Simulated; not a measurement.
# O2Be2As2, a composed functional: a self-consistent calculation at fixed positions

Program: an electronic-structure code (development build), plane waves with its own PAW datasets. The cell is a known structure type with other elements put in, at an estimated volume. It was generated, and needn't be a real material.

## Input

Lengths are in Å, energies in eV and positions fractional. Keys for the starting density, mixing and convergence are left out.

```yaml
crystal:
  lattice:
    - [3.4503, 0.0, 0.0]
    - [-1.72515, 2.98805, 0.0]
    - [0.0, 0.0, 8.082011]
  atoms:
    - { symbol: O, position: [0.0, 0.0, 0.0] }
    - { symbol: O, position: [0.0, 0.0, 0.5] }
    - { symbol: Be, position: [0.3333, 0.6667, 0.75] }
    - { symbol: Be, position: [0.6666, 0.3333, 0.25] }
    - { symbol: As, position: [0.3333, 0.6667, 0.25] }
    - { symbol: As, position: [0.6666, 0.3333, 0.75] }
kpoints:
  mp_grid: { grid: [4, 4, 1], shift: [0, 0, 0] }
magnetization:
  spin_polarized: false
scf:
  occupations: { method: fermi_dirac }
hamiltonian:
  pseudopotentials: { kind: paw }
  xc:
    exchange: pbe
    correlation: pbe
    exx: [{ coeff: 0.246, omega: 0.588 }, { coeff: 0.039 }]
basis:
  ecutwfc: 420
```

## Result

The hybrid ran on the mesh above. Its free energy and density were then corrected to a 6×6×3 mesh, by adding the change that a PBE run showed between the two meshes.

- Free energy: -11023.1406 eV per cell, -1837.1901 eV per atom (its zero depends on the PAW datasets)
- Valence electrons: 46
- k-points at the start of the run: 7
- Spin: not polarised

Electrons near each atom are the smooth valence density's integral over a sphere (radii in Å: O 0.95, Be 1.31, As 1.40). The spheres may overlap, only waves up to 11 Å⁻¹ are summed, and the values aren't ionic charges.

| Atom | Electrons |
|---|---|
| O 1 | 5.29 |
| O 2 | 5.29 |
| Be 3 | 2.69 |
| Be 4 | 2.69 |
| As 5 | 14.15 |
| As 6 | 14.15 |

Long-wave Fourier components of the smooth valence density, as its integral over the cell times exp(-iG·r), in electrons:

| h k l | d, Å | Re | Im |
|---|---|---|---|
| 0 0 2 | 4.041 | -15.3 | 0.00 |
| 0 1 0 | 2.988 | -1.63 | 0.00 |
| 1 0 0 | 2.988 | -1.64 | 0.00 |
| 1 -1 0 | 2.988 | -1.64 | 0.00 |
| 0 1 1 | 2.803 | 15.6 | 0.00 |
| 0 1 -1 | 2.803 | -15.6 | 0.00 |
| 1 0 1 | 2.803 | -15.6 | 0.00 |
| 1 0 -1 | 2.803 | 15.6 | 0.00 |
| 1 -1 1 | 2.803 | 15.6 | 0.00 |
| 1 -1 -1 | 2.803 | -15.6 | 0.00 |
| 0 1 2 | 2.403 | 16.1 | 0.00 |
| 0 1 -2 | 2.403 | 16.1 | 0.00 |
| 1 0 2 | 2.403 | 16.1 | 0.00 |
| 1 0 -2 | 2.403 | 16.1 | 0.00 |

This state isn't known to be the ground state.
